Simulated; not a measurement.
# TmPd2Si2, r2SCAN: a self-consistent calculation at fixed positions

Program: an electronic-structure code (development build), plane waves with its own PAW datasets. The cell is strained, with displaced atoms. It was generated, and needn't be a real material.

## Input

Lengths are in Å, energies in eV and positions fractional. Keys for the starting density, mixing and convergence are left out.

```yaml
crystal:
  lattice:
    - [-0.021693, 4.19914, -0.047481]
    - [4.185049, -0.021693, 0.0138]
    - [2.065039, 2.145972, -4.959954]
  atoms:
    - { symbol: Tm, position: [0.994917, 0.007391, 0.998407], spin: 2.0 }
    - { symbol: Pd, position: [0.759667, 0.24582, 0.496952], spin: 1.0 }
    - { symbol: Pd, position: [0.251601, 0.741254, 0.500566], spin: 1.0 }
    - { symbol: Si, position: [0.376166, 0.373519, 0.254555], spin: 0.0 }
    - { symbol: Si, position: [0.632988, 0.615888, 0.74798], spin: 0.0 }
kpoints:
  mp_grid: { grid: [5, 5, 4], shift: [0.0, 0.0, 0.5] }
magnetization:
  spin_polarized: true
scf:
  occupations: { method: fermi_dirac }
hamiltonian:
  pseudopotentials: { kind: paw }
  xc: r2scan
basis:
  ecutwfc: 500
```

## Result

- Free energy: -28176.9921 eV per cell, -5635.3984 eV per atom (its zero depends on the PAW datasets)
- Energy extrapolated to zero smearing: -28176.9223 eV per cell
- Valence electrons: 67
- k-points at the start of the run: 50
- Spin: collinear
- Total spin moment of the cell: about 1.6 μB

Electrons near each atom are the smooth valence density's integral over a sphere (radii in Å: Tm 1.40, Pd 1.40, Si 1.40). The spheres may overlap, only waves up to 11 Å⁻¹ are summed, and the values aren't ionic charges. The spin moments are the program's own, from other spheres that don't overlap.

| Atom | Electrons | Spin moment, μB |
|---|---|---|
| Tm 1 | 20.71 | 1.60 |
| Pd 2 | 17.63 | 0.00 |
| Pd 3 | 17.63 | 0.00 |
| Si 4 | 3.68 | 0.00 |
| Si 5 | 3.66 | 0.00 |

Long-wave Fourier components of the smooth valence density, as its integral over the cell times exp(-iG·r), in electrons:

| h k l | d, Å | Re | Im |
|---|---|---|---|
| 0 0 1 | 4.942 | -11.1 | -0.04 |
| 1 0 1 | 3.896 | 14.7 | 0.86 |
| 0 1 0 | 3.863 | 14.6 | -0.94 |
| 0 1 1 | 3.845 | 15.3 | -0.71 |
| 1 0 0 | 3.833 | 15.8 | 0.62 |
| 1 -1 0 | 2.979 | -5.55 | 2.86 |
| 1 1 1 | 2.949 | -5.53 | -0.38 |
| 1 0 2 | 2.621 | 15.4 | 0.71 |
| 0 1 -1 | 2.597 | 15.7 | -0.76 |
| 0 1 2 | 2.581 | 15.3 | -0.35 |
| 1 -1 1 | 2.575 | 34.5 | -0.14 |
| 1 0 -1 | 2.564 | 14.3 | 0.33 |
| 1 1 2 | 2.545 | 34.1 | 0.50 |
| 1 -1 -1 | 2.528 | 33.8 | -0.71 |

This state isn't known to be the ground state. An open f shell has many self-consistent states, and a run often ends in a higher one.
